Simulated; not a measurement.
# TaC, r2SCAN: a self-consistent calculation at fixed positions

Program: an electronic-structure code (development build), plane waves with its own PAW datasets. The cell is a crystal's, with a point defect. It was generated, and needn't be a real material.

## Input

Lengths are in Å, energies in eV and positions fractional. Keys for the starting density, mixing and convergence are left out.

```yaml
crystal:
  lattice:
    - [3.153607, -0.000244, 0.000122]
    - [-1.577015, 2.730748, -0.000671]
    - [0.000194, -0.001123, 5.025481]
  atoms:
    - { symbol: Ta, position: [0.666785, 0.316154, 0.720912] }
    - { symbol: C, position: [0.084595, 0.022093, 0.016734] }
kpoints:
  mp_grid: { grid: [7, 7, 4], shift: [0.0, 0.0, 0.5] }
magnetization:
  spin_polarized: false
scf:
  occupations: { method: cold, width: 0.017 }
  lower_state_search: "off"
hamiltonian:
  pseudopotentials: { kind: paw }
  xc: r2scan
basis:
  ecutwfc: 500
```

## Result

- Free energy: -10191.3016 eV per cell, -5095.6508 eV per atom (its zero depends on the PAW datasets)
- Energy extrapolated to zero smearing: -10191.3017 eV per cell
- Valence electrons: 17
- k-points at the start of the run: 98
- Spin: not polarised

Electrons near each atom are the smooth valence density's integral over a sphere (radii in Å: Ta 1.40, C 1.06). The spheres may overlap, only waves up to 11 Å⁻¹ are summed, and the values aren't ionic charges.

| Atom | Electrons |
|---|---|
| Ta 1 | 10.97 |
| C 2 | 3.36 |

Long-wave Fourier components of the smooth valence density, as its integral over the cell times exp(-iG·r), in electrons:

| h k l | d, Å | Re | Im |
|---|---|---|---|
| 0 0 1 | 5.026 | 1.63 | 9.32 |
| 1 -1 0 | 2.731 | -1.50 | -5.31 |
| 1 0 0 | 2.731 | -1.15 | 3.82 |
| 0 1 0 | 2.731 | -0.32 | -5.43 |
| 0 0 2 | 2.513 | -3.32 | -2.21 |
| 1 -1 1 | 2.400 | 5.76 | -2.93 |
| 0 1 -1 | 2.400 | -2.35 | 2.49 |
| 1 0 -1 | 2.400 | 5.82 | 0.93 |
| 1 -1 -1 | 2.399 | -1.78 | 2.88 |
| 1 0 1 | 2.399 | -2.36 | -4.00 |
| 0 1 1 | 2.399 | 6.26 | -1.55 |
| 1 -1 2 | 1.849 | 1.54 | 2.49 |
| 0 1 -2 | 1.849 | 2.94 | 2.05 |
| 1 0 -2 | 1.849 | 1.09 | -3.36 |

This state isn't known to be the ground state.
